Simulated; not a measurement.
# BaMnO3, HSE06: a self-consistent calculation at fixed positions

Program: an electronic-structure code (development build), plane waves with its own PAW datasets. The cell is a known structure type with other elements put in, at an estimated volume. It was generated, and needn't be a real material.

## Input

Lengths are in Å, energies in eV and positions fractional. Keys for the starting density, mixing and convergence are left out.

```yaml
crystal:
  lattice:
    - [3.96853668, 0.0, 0.0]
    - [0.0, 3.96853668, 0.0]
    - [0.0, 0.0, 3.98550277]
  atoms:
    - { symbol: Ba, position: [0.0, 0.0, 0.0], spin: 0.0 }
    - { symbol: Mn, position: [0.5, 0.5, 0.482], spin: 4.5 }
    - { symbol: O, position: [0.5, 0.5, 0.016], spin: 0.0 }
    - { symbol: O, position: [0.5, 0.0, 0.515], spin: 0.0 }
    - { symbol: O, position: [0.0, 0.5, 0.515], spin: 0.0 }
kpoints:
  mp_grid: { grid: [3, 3, 3], shift: [0, 0, 0] }
magnetization:
  spin_polarized: true
scf:
  occupations: { method: cold, width: 0.0281 }
hamiltonian:
  pseudopotentials: { kind: paw }
  xc: hse06
basis:
  ecutwfc: 420
```

## Result

The hybrid ran on the mesh above. Its free energy and density were then corrected to a 5×5×5 mesh, by adding the change that a PBE run showed between the two meshes.

- Free energy: -11556.9230 eV per cell, -2311.3846 eV per atom (its zero depends on the PAW datasets)
- Valence electrons: 43
- k-points at the start of the run: 6
- Spin: collinear
- Total spin moment of the cell: about 3.0 μB

Electrons near each atom are the smooth valence density's integral over a sphere (radii in Å: Ba 1.40, Mn 1.40, O 0.95). The spheres may overlap, only waves up to 11 Å⁻¹ are summed, and the values aren't ionic charges. The spin moments are the program's own, from other spheres that don't overlap.

| Atom | Electrons | Spin moment, μB |
|---|---|---|
| Ba 1 | 7.44 | 0.00 |
| Mn 2 | 14.99 | 2.68 |
| O 3 | 5.70 | -0.02 |
| O 4 | 5.69 | -0.02 |
| O 5 | 5.69 | -0.02 |

Long-wave Fourier components of the smooth valence density, as the integral over the cell of the density times exp(-iG·r), in electrons:

| h k l | d, Å | Re | Im |
|---|---|---|---|
| 0 0 1 | 3.986 | -11.4 | -0.88 |
| 0 1 0 | 3.969 | -11.5 | 0.00 |
| 1 0 0 | 3.969 | -11.5 | 0.00 |
| 0 1 1 | 2.812 | 8.34 | 1.57 |
| 0 1 -1 | 2.812 | 8.34 | -1.57 |
| 1 0 1 | 2.812 | 8.34 | 1.57 |
| 1 0 -1 | 2.812 | 8.34 | -1.57 |
| 1 1 0 | 2.806 | 8.35 | 0.00 |
| 1 -1 0 | 2.806 | 8.35 | 0.00 |
| 1 1 1 | 2.295 | 4.14 | -2.03 |
| 1 1 -1 | 2.295 | 4.14 | 2.03 |
| 1 -1 1 | 2.295 | 4.14 | -2.03 |
| 1 -1 -1 | 2.295 | 4.14 | 2.03 |
| 0 0 2 | 1.993 | 16.9 | -0.10 |

This state isn't known to be the ground state. The atoms' spin moments are those before the correction to the finer mesh.
